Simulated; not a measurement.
# Mg, r2SCAN: a self-consistent calculation at fixed positions

Program: an electronic-structure code (development build), plane waves with its own PAW datasets. The system is an isolated atom, molecule or cluster in a periodic box.

## Input

Lengths are in Å, energies in eV and positions fractional. Keys for the starting density, mixing and convergence are left out.

```yaml
crystal:
  lattice:
    - [8.498326, 0.0, 0.0]
    - [0.0, 8.912914, 0.0]
    - [0.0, 0.0, 9.658077]
  atoms:
    - { symbol: Mg, position: [0.886705, 0.43229, 0.017839] }
kpoints:
  mp_grid: { grid: [1, 1, 1], shift: [0.0, 0.0, 0.0] }
magnetization:
  spin_polarized: false
scf:
  occupations: { method: fermi_dirac, width: 0.0949 }
  lower_state_search: "off"
hamiltonian:
  pseudopotentials: { kind: paw }
  xc: r2scan
basis:
  ecutwfc: 500
```

## Result

- Free energy: -1924.7214 eV per cell, -1924.7214 eV per atom (its zero depends on the PAW datasets)
- Energy extrapolated to zero smearing: -1924.7214 eV per cell
- Valence electrons: 10
- k-points at the start of the run: 1
- Spin: not polarised

Electrons near each atom are the smooth valence density's integral over a sphere (radii in Å: Mg 1.40). The spheres may overlap, only waves up to 11 Å⁻¹ are summed, and the values aren't ionic charges.

| Atom | Electrons |
|---|---|
| Mg 1 | 8.68 |

Long-wave Fourier components of the smooth valence density, as its integral over the cell times exp(-iG·r), in electrons:

| h k l | d, Å | Re | Im |
|---|---|---|---|
| 0 0 1 | 9.658 | 9.42 | -1.06 |
| 0 1 0 | 8.913 | -8.55 | -3.88 |
| 1 0 0 | 8.498 | 7.07 | 6.09 |
| 0 1 1 | 6.550 | -8.53 | -2.76 |
| 0 1 -1 | 6.550 | -7.70 | -4.59 |
| 1 0 1 | 6.380 | 7.37 | 5.04 |
| 1 0 -1 | 6.380 | 6.06 | 6.54 |
| 1 1 0 | 6.151 | -3.72 | -8.04 |
| 1 -1 0 | 6.151 | -8.49 | -2.50 |
| 1 1 1 | 5.188 | -4.42 | -7.28 |
| 1 1 -1 | 5.188 | -2.69 | -8.08 |
| 1 -1 1 | 5.188 | -8.39 | -1.48 |
| 1 -1 -1 | 5.188 | -7.85 | -3.30 |
| 0 0 2 | 4.829 | 8.16 | -1.86 |

This state isn't known to be the ground state.
